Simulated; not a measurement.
# F12Mn2Sn2, PBE +U: a self-consistent calculation at fixed positions

Program: an electronic-structure code (development build), plane waves with its own PAW datasets. The cell is a known structure type with other elements put in, at an estimated volume. It was generated, and needn't be a real material.

## Input

Lengths are in Å, energies in eV and positions fractional. Keys for the starting density, mixing and convergence are left out.

```yaml
crystal:
  lattice:
    - [2.65648871, 1.53372624, 4.72589704]
    - [-2.6564877, 4.60117873, 0.0]
    - [7.96946411, -1.53372624, -4.72589704]
  atoms:
    - { symbol: F, position: [0.335, 0.981, 0.086] }
    - { symbol: F, position: [0.835, 0.981, 0.586] }
    - { symbol: F, position: [0.134, 0.191, 0.885] }
    - { symbol: F, position: [0.634, 0.191, 0.385] }
    - { symbol: F, position: [0.029, 0.579, 0.78] }
    - { symbol: F, position: [0.529, 0.579, 0.28] }
    - { symbol: F, position: [0.165, 0.019, 0.414] }
    - { symbol: F, position: [0.665, 0.019, 0.914] }
    - { symbol: F, position: [0.366, 0.809, 0.615] }
    - { symbol: F, position: [0.866, 0.809, 0.115] }
    - { symbol: F, position: [0.471, 0.421, 0.72] }
    - { symbol: F, position: [0.971, 0.421, 0.22] }
    - { symbol: Mn, position: [0.0, 0.5, 0.5], spin: -1.0 }
    - { symbol: Mn, position: [0.5, 0.5, 0.0], spin: 1.0 }
    - { symbol: Sn, position: [0.0, 0.0, 0.0] }
    - { symbol: Sn, position: [0.5, 0.0, 0.5] }
kpoints:
  mp_grid: { grid: [3, 4, 3], shift: [0.0, 0.0, 0.5] }
magnetization:
  spin_polarized: true
scf:
  occupations: { method: fermi_dirac }
  lower_state_search: "off"
hamiltonian:
  pseudopotentials: { kind: paw }
  xc: pbe
  hubbard:
    projectors: all-electron-ortho-atomic
    sites: [{ species: Mn, l: d, u_eff: 2.54 }]
    double_counting: amf
basis:
  ecutwfc: 420
```

## Result

- Free energy: -29549.2010 eV per cell, -1846.8251 eV per atom (its zero depends on the PAW datasets)
- Valence electrons: 142
- Spin: collinear
- Total spin moment of the cell: about 0.0 μB

Electrons near each atom are the smooth valence density's integral over a sphere (radii in Å: F 0.96, Mn 1.40, Sn 1.40). The spheres may overlap, only waves up to 11 Å⁻¹ are summed, and the values aren't ionic charges. The spin moments are the program's own, from other spheres that don't overlap.

| Atom | Electrons | Spin moment, μB |
|---|---|---|
| F 1 | 6.68 | 0.00 |
| F 2 | 6.68 | 0.00 |
| F 3 | 6.68 | 0.00 |
| F 4 | 6.68 | 0.00 |
| F 5 | 6.68 | -0.01 |
| F 6 | 6.68 | 0.01 |
| F 7 | 6.68 | 0.00 |
| F 8 | 6.68 | 0.00 |
| F 9 | 6.68 | 0.00 |
| F 10 | 6.68 | 0.00 |
| F 11 | 6.68 | 0.01 |
| F 12 | 6.68 | -0.01 |
| Mn 13 | 13.37 | -0.90 |
| Mn 14 | 13.37 | 0.90 |
| Sn 15 | 12.59 | 0.00 |
| Sn 16 | 12.59 | 0.00 |

Long-wave Fourier components of the smooth valence density, as its integral over the cell times exp(-iG·r), in electrons:

| h k l | d, Å | Re | Im |
|---|---|---|---|
| 1 0 -1 | 4.726 | -3.08 | 0.00 |
| 0 1 0 | 4.377 | 8.33 | 0.00 |
| 1 0 1 | 4.377 | 8.33 | 0.00 |
| 0 1 -2 | 4.377 | 8.33 | 0.00 |
| 1 1 -1 | 3.860 | 33.6 | 0.00 |
| 0 0 2 | 3.860 | 33.6 | 0.00 |
| 1 -1 1 | 3.860 | 33.6 | 0.00 |
| 1 -1 -1 | 2.808 | 42.0 | 0.00 |
| 2 0 0 | 2.808 | 42.0 | 0.00 |
| 1 1 -3 | 2.808 | 42.0 | 0.00 |
| 1 1 1 | 2.656 | 6.45 | 0.00 |
| 0 2 -2 | 2.656 | 6.45 | 0.00 |
| 1 -1 3 | 2.656 | 6.45 | 0.00 |
| 2 1 -2 | 2.414 | -13.9 | 0.00 |

This state isn't known to be the ground state.
